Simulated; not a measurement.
# Au2Ti, PBE: a self-consistent calculation at fixed positions

Program: an electronic-structure code (development build), plane waves with its own PAW datasets. The cell is a crystal's, with a point defect. It was generated, and needn't be a real material.

## Input

Lengths are in Å, energies in eV and positions fractional. Keys for the starting density, mixing and convergence are left out.

```yaml
crystal:
  lattice:
    - [6.553542, 0.00146, -0.062602]
    - [0.00073, 3.246334, -0.051149]
    - [-0.031301, -0.051149, 3.261015]
  atoms:
    - { symbol: Au, position: [0.996824, 0.043676, 0.00928] }
    - { symbol: Au, position: [0.505992, 0.01008, 0.984666] }
    - { symbol: Ti, position: [0.726916, 0.509163, 0.526922] }
kpoints:
  mp_grid: { grid: [3, 6, 6], shift: [0.5, 0.0, 0.5] }
magnetization:
  spin_polarized: false
scf:
  occupations: { method: fermi_dirac }
  lower_state_search: "off"
hamiltonian:
  pseudopotentials: { kind: paw }
  xc: pbe
basis:
  ecutwfc: 420
```

## Result

- Free energy: -28798.4026 eV per cell, -9599.4675 eV per atom (its zero depends on the PAW datasets)
- Energy extrapolated to zero smearing: -28798.3346 eV per cell
- Valence electrons: 50
- k-points at the start of the run: 54
- Spin: not polarised

Electrons near each atom are the smooth valence density's integral over a sphere (radii in Å: Au 1.40, Ti 1.40). The spheres may overlap, only waves up to 11 Å⁻¹ are summed, and the values aren't ionic charges.

| Atom | Electrons |
|---|---|
| Au 1 | 17.71 |
| Au 2 | 17.82 |
| Ti 3 | 10.76 |

Long-wave Fourier components of the smooth valence density, as its integral over the cell times exp(-iG·r), in electrons:

| h k l | d, Å | Re | Im |
|---|---|---|---|
| 1 0 0 | 6.553 | -1.51 | 11.4 |
| 2 0 0 | 3.276 | 17.6 | -2.68 |
| 0 0 1 | 3.259 | 17.4 | 1.80 |
| 0 1 0 | 3.245 | 16.8 | -3.75 |
| 1 0 -1 | 2.941 | 2.30 | -4.19 |
| 1 -1 0 | 2.908 | 0.92 | -3.74 |
| 1 1 0 | 2.908 | 0.35 | -8.60 |
| 1 0 1 | 2.896 | -0.13 | -7.98 |
| 0 1 -1 | 2.337 | 23.1 | -2.68 |
| 2 0 -1 | 2.333 | 22.7 | 1.91 |
| 2 -1 0 | 2.306 | 22.4 | 4.54 |
| 2 1 0 | 2.306 | 22.7 | -1.92 |
| 2 0 1 | 2.289 | 22.9 | 0.71 |
| 0 1 1 | 2.264 | 22.0 | -3.75 |

This state isn't known to be the ground state.
